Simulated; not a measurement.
# C2Ag, r2SCAN: a self-consistent calculation at fixed positions

Program: an electronic-structure code (development build), plane waves with its own PAW datasets. The cell is a known structure type with other elements put in, at an estimated volume. It was generated, and needn't be a real material.

## Input

Lengths are in Å, energies in eV and positions fractional. Keys for the starting density, mixing and convergence are left out.

```yaml
crystal:
  lattice:
    - [3.024047, 0.0, 0.0]
    - [-1.512024, 2.618906, 0.0]
    - [0.0, 0.0, 3.265971]
  atoms:
    - { symbol: C, position: [0.3333, 0.6667, 0.5] }
    - { symbol: C, position: [0.6666, 0.3333, 0.5] }
    - { symbol: Ag, position: [0.0, 0.0, 0.0] }
kpoints:
  mp_grid: { grid: [7, 7, 6], shift: [0.0, 0.0, 0.0] }
magnetization:
  spin_polarized: false
scf:
  occupations: { method: fermi_dirac, width: 0.0262 }
  lower_state_search: "off"
hamiltonian:
  pseudopotentials: { kind: paw }
  xc: r2scan
basis:
  ecutwfc: 500
```

## Result

- Free energy: -8099.5464 eV per cell, -2699.8488 eV per atom (its zero depends on the PAW datasets)
- Energy extrapolated to zero smearing: -8099.5441 eV per cell
- Valence electrons: 27
- k-points at the start of the run: 64
- Spin: not polarised

Electrons near each atom are the smooth valence density's integral over a sphere (radii in Å: C 1.06, Ag 1.40). The spheres may overlap, only waves up to 11 Å⁻¹ are summed, and the values aren't ionic charges.

| Atom | Electrons |
|---|---|
| C 1 | 3.89 |
| C 2 | 3.89 |
| Ag 3 | 18.53 |

Long-wave Fourier components of the smooth valence density, as its integral over the cell times exp(-iG·r), in electrons:

| h k l | d, Å | Re | Im |
|---|---|---|---|
| 0 0 1 | 3.266 | 8.53 | 0.00 |
| 0 1 0 | 2.619 | 9.39 | 0.00 |
| 1 0 0 | 2.619 | 9.39 | 0.00 |
| 1 -1 0 | 2.619 | 9.39 | 0.00 |
| 0 1 1 | 2.043 | 9.92 | 0.00 |
| 0 1 -1 | 2.043 | 9.92 | 0.00 |
| 1 0 1 | 2.043 | 9.92 | 0.00 |
| 1 0 -1 | 2.043 | 9.92 | 0.00 |
| 1 -1 1 | 2.043 | 9.92 | 0.00 |
| 1 -1 -1 | 2.043 | 9.92 | 0.00 |
| 0 0 2 | 1.633 | 7.13 | 0.00 |
| 1 -2 0 | 1.512 | 6.07 | 0.00 |
| 1 1 0 | 1.512 | 6.07 | 0.00 |
| 2 -1 0 | 1.512 | 6.07 | 0.00 |

This state isn't known to be the ground state.
